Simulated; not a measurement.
# Cs2Tb2Cd2Mn6, PBE: a self-consistent calculation at fixed positions

Program: an electronic-structure code (development build), plane waves with its own PAW datasets. The cell is a known structure type with other elements put in, at an estimated volume. It was generated, and needn't be a real material.

## Input

Lengths are in Å, energies in eV and positions fractional. Keys for the starting density, mixing and convergence are left out.

```yaml
crystal:
  lattice:
    - [4.050531, 0.0, 0.0]
    - [2.025266, -7.558931, 0.0]
    - [0.0, 0.0, -10.614129]
  atoms:
    - { symbol: Cs, position: [0.74762, 0.50476, 0.25] }
    - { symbol: Cs, position: [0.25238, 0.49524, 0.75] }
    - { symbol: Tb, position: [0.0, 0.0, 0.5] }
    - { symbol: Tb, position: [0.0, 0.0, 0.0] }
    - { symbol: Cd, position: [0.45966, 0.08068, 0.25] }
    - { symbol: Cd, position: [0.54034, 0.91932, 0.75] }
    - { symbol: Mn, position: [0.37584, 0.24832, 0.45335] }
    - { symbol: Mn, position: [0.62416, 0.75168, 0.95335] }
    - { symbol: Mn, position: [0.62416, 0.75168, 0.54665] }
    - { symbol: Mn, position: [0.37584, 0.24832, 0.04665] }
    - { symbol: Mn, position: [0.06404, 0.87192, 0.25] }
    - { symbol: Mn, position: [0.93596, 0.12808, 0.75] }
kpoints:
  mp_grid: { grid: [5, 3, 2], shift: [0.0, 0.5, 0.5] }
magnetization:
  spin_polarized: false
scf:
  occupations: { method: fermi_dirac, width: 0.1443 }
  lower_state_search: "off"
hamiltonian:
  pseudopotentials: { kind: paw }
  xc: pbe
basis:
  ecutwfc: 420
```

## Result

- Free energy: -71100.0289 eV per cell, -5925.0024 eV per atom (its zero depends on the PAW datasets)
- Energy extrapolated to zero smearing: -71097.7670 eV per cell
- Valence electrons: 186
- k-points at the start of the run: 8
- Spin: not polarised

Electrons near each atom are the smooth valence density's integral over a sphere (radii in Å: Cs 1.40, Tb 1.40, Cd 1.40, Mn 1.40). The spheres may overlap, only waves up to 11 Å⁻¹ are summed, and the values aren't ionic charges.

| Atom | Electrons |
|---|---|
| Cs 1 | 6.70 |
| Cs 2 | 6.70 |
| Tb 3 | 17.03 |
| Tb 4 | 17.03 |
| Cd 5 | 19.03 |
| Cd 6 | 19.03 |
| Mn 7 | 14.14 |
| Mn 8 | 14.14 |
| Mn 9 | 14.14 |
| Mn 10 | 14.14 |
| Mn 11 | 14.20 |
| Mn 12 | 14.20 |

Long-wave Fourier components of the smooth valence density, as its integral over the cell times exp(-iG·r), in electrons:

| h k l | d, Å | Re | Im |
|---|---|---|---|
| 0 1 0 | 7.559 | 72.7 | 0.00 |
| 0 1 1 | 6.157 | -13.3 | 0.00 |
| 0 1 -1 | 6.157 | 13.3 | 0.00 |
| 0 0 2 | 5.307 | 2.27 | 0.00 |
| 0 1 2 | 4.343 | -5.80 | 0.00 |
| 0 1 -2 | 4.343 | -5.80 | 0.00 |
| 1 0 0 | 3.913 | -14.6 | 0.00 |
| 1 1 0 | 3.913 | -14.6 | 0.00 |
| 0 2 0 | 3.780 | 4.20 | 0.00 |
| 1 0 1 | 3.671 | -17.6 | 0.00 |
| 1 0 -1 | 3.671 | 17.6 | 0.00 |
| 1 1 1 | 3.671 | 17.6 | 0.00 |
| 1 1 -1 | 3.671 | -17.6 | 0.00 |
| 0 2 1 | 3.561 | -3.31 | 0.00 |

This state isn't known to be the ground state.
